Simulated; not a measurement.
# WCoBa2O6, HSE06: a self-consistent calculation at fixed positions

Program: an electronic-structure code (development build), plane waves with its own PAW datasets. The cell is a known structure type with other elements put in, at an estimated volume. It was generated, and needn't be a real material.

## Input

Lengths are in Å, energies in eV and positions fractional. Keys for the starting density, mixing and convergence are left out.

```yaml
crystal:
  lattice:
    - [-2.854691, 2.854691, 4.030497]
    - [2.854691, -2.854691, 4.030497]
    - [2.854691, 2.854691, -4.030497]
  atoms:
    - { symbol: W, position: [0.0, 0.0, 0.0] }
    - { symbol: Co, position: [0.5, 0.5, 0.0] }
    - { symbol: Ba, position: [0.75, 0.25, 0.5] }
    - { symbol: Ba, position: [0.25, 0.75, 0.5] }
    - { symbol: O, position: [0.24, 0.238, 0.478] }
    - { symbol: O, position: [0.238, 0.76, 0.998] }
    - { symbol: O, position: [0.76, 0.762, 0.522] }
    - { symbol: O, position: [0.762, 0.24, 0.002] }
    - { symbol: O, position: [0.236, 0.236, 0.0] }
    - { symbol: O, position: [0.764, 0.764, 0.0] }
kpoints:
  mp_grid: { grid: [2, 2, 3], shift: [0, 0, 0] }
magnetization:
  spin_polarized: false
scf:
  occupations: { method: fermi_dirac }
hamiltonian:
  pseudopotentials: { kind: paw }
  xc: hse06
total_charge: -2
basis:
  ecutwfc: 420
```

## Result

The hybrid ran on the mesh above. Its free energy and density were then corrected to a 4×4×5 mesh, by adding the change that a PBE run showed between the two meshes.

- Free energy: -30800.6489 eV per cell, -3080.0649 eV per atom (its zero depends on the PAW datasets)
- Valence electrons: 89
- k-points at the start of the run: 8
- Spin: not polarised

Electrons near each atom are the smooth valence density's integral over a sphere (radii in Å: W 1.40, Co 1.39, Ba 1.40, O 0.95). The spheres may overlap, only waves up to 11 Å⁻¹ are summed, and the values aren't ionic charges.

| Atom | Electrons |
|---|---|
| W 1 | 13.86 |
| Co 2 | 16.83 |
| Ba 3 | 7.47 |
| Ba 4 | 7.47 |
| O 5 | 5.84 |
| O 6 | 5.84 |
| O 7 | 5.84 |
| O 8 | 5.84 |
| O 9 | 5.85 |
| O 10 | 5.85 |

Long-wave Fourier components of the smooth valence density, as its integral over the cell times exp(-iG·r), in electrons:

| h k l | d, Å | Re | Im |
|---|---|---|---|
| 0 1 0 | 4.659 | -2.15 | 0.00 |
| 0 1 -1 | 4.659 | -2.14 | 0.00 |
| 1 0 0 | 4.659 | -2.15 | 0.00 |
| 1 0 -1 | 4.659 | -2.14 | 0.00 |
| 0 0 1 | 4.037 | 23.6 | 0.00 |
| 1 -1 0 | 4.037 | 23.7 | 0.00 |
| 1 1 -1 | 4.030 | 23.8 | 0.00 |
| 1 -1 1 | 2.855 | 16.8 | 0.00 |
| 1 -1 -1 | 2.855 | 16.8 | 0.00 |
| 0 2 -1 | 2.852 | 16.8 | 0.00 |
| 1 1 0 | 2.852 | 16.7 | 0.00 |
| 1 1 -2 | 2.852 | 16.7 | 0.00 |
| 2 0 -1 | 2.852 | 16.8 | 0.00 |
| 0 1 1 | 2.434 | -6.35 | 0.00 |

This state isn't known to be the ground state.
